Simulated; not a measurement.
# O6Tl6F2C2, a composed functional: a self-consistent calculation at fixed positions

Program: an electronic-structure code (development build), plane waves with its own PAW datasets. The cell is strained, with displaced atoms. It was generated, and needn't be a real material.

## Input

Lengths are in Å, energies in eV and positions fractional. Keys for the starting density, mixing and convergence are left out.

```yaml
crystal:
  lattice:
    - [3.87619, 6.512878, 0.099737]
    - [-3.850937, 6.560132, 0.08611]
    - [0.011012, 0.087828, 6.153989]
  atoms:
    - { symbol: O, position: [0.673888, 0.508329, 0.254995] }
    - { symbol: O, position: [0.324206, 0.503077, 0.748485] }
    - { symbol: O, position: [0.812119, 0.177537, 0.247064] }
    - { symbol: O, position: [0.188733, 0.825621, 0.749565] }
    - { symbol: O, position: [0.010665, 0.301832, 0.250634] }
    - { symbol: O, position: [0.98972, 0.693615, 0.745177] }
    - { symbol: Tl, position: [0.244622, 0.906829, 0.256473] }
    - { symbol: Tl, position: [0.742744, 0.089275, 0.751715] }
    - { symbol: Tl, position: [0.845313, 0.74459, 0.248021] }
    - { symbol: Tl, position: [0.168344, 0.249919, 0.745076] }
    - { symbol: F, position: [0.495474, 0.004411, 0.996533] }
    - { symbol: F, position: [0.505426, 0.994678, 0.499195] }
    - { symbol: C, position: [0.829837, 0.328647, 0.244257] }
    - { symbol: C, position: [0.163592, 0.675764, 0.749644] }
    - { symbol: Tl, position: [0.401584, 0.344925, 0.247301] }
    - { symbol: Tl, position: [0.599467, 0.651838, 0.747984] }
kpoints:
  mp_grid: { grid: [3, 3, 3], shift: [0.0, 0.0, 0.0] }
magnetization:
  spin_polarized: false
scf:
  occupations: { method: gaussian, width: 0.0344 }
  lower_state_search: "off"
hamiltonian:
  pseudopotentials: { kind: paw }
  xc:
    exchange: { pbe: { weight: 1.0, kappa: 1.019, mu: 0.1957 } }
    correlation: pbe
basis:
  ecutwfc: 420
```

## Result

- Free energy: -73967.2289 eV per cell, -4622.9518 eV per atom (its zero depends on the PAW datasets)
- Energy extrapolated to zero smearing: -73967.2289 eV per cell
- Valence electrons: 136
- k-points at the start of the run: 14
- Spin: not polarised

Electrons near each atom are the smooth valence density's integral over a sphere (radii in Å: O 0.95, Tl 1.40, F 0.96, C 1.06). The spheres may overlap, only waves up to 11 Å⁻¹ are summed, and the values aren't ionic charges.

| Atom | Electrons |
|---|---|
| O 1 | 5.88 |
| O 2 | 5.91 |
| O 3 | 6.03 |
| O 4 | 5.99 |
| O 5 | 5.92 |
| O 6 | 5.96 |
| Tl 7 | 11.11 |
| Tl 8 | 11.12 |
| Tl 9 | 11.11 |
| Tl 10 | 11.12 |
| F 11 | 6.63 |
| F 12 | 6.63 |
| C 13 | 6.19 |
| C 14 | 6.27 |
| Tl 15 | 11.11 |
| Tl 16 | 11.11 |

Long-wave Fourier components of the smooth valence density, as its integral over the cell times exp(-iG·r), in electrons:

| h k l | d, Å | Re | Im |
|---|---|---|---|
| 0 1 0 | 6.664 | 5.85 | 0.47 |
| 1 0 0 | 6.639 | -6.04 | -0.41 |
| 1 1 0 | 6.535 | -5.37 | 0.75 |
| 0 0 1 | 6.152 | -0.71 | 0.14 |
| 1 0 1 | 4.553 | 9.63 | -1.02 |
| 0 1 1 | 4.546 | -10.8 | -0.39 |
| 1 1 1 | 4.544 | -10.6 | -0.14 |
| 0 1 -1 | 4.495 | 10.9 | -1.23 |
| 1 0 -1 | 4.474 | -9.89 | 1.73 |
| 1 1 -1 | 4.417 | 10.7 | 1.68 |
| 1 -1 0 | 3.864 | -0.70 | -1.23 |
| 1 2 0 | 3.802 | -2.54 | 1.29 |
| 2 1 0 | 3.788 | 2.37 | -0.40 |
| 0 2 0 | 3.332 | -8.78 | -1.12 |

This state isn't known to be the ground state.
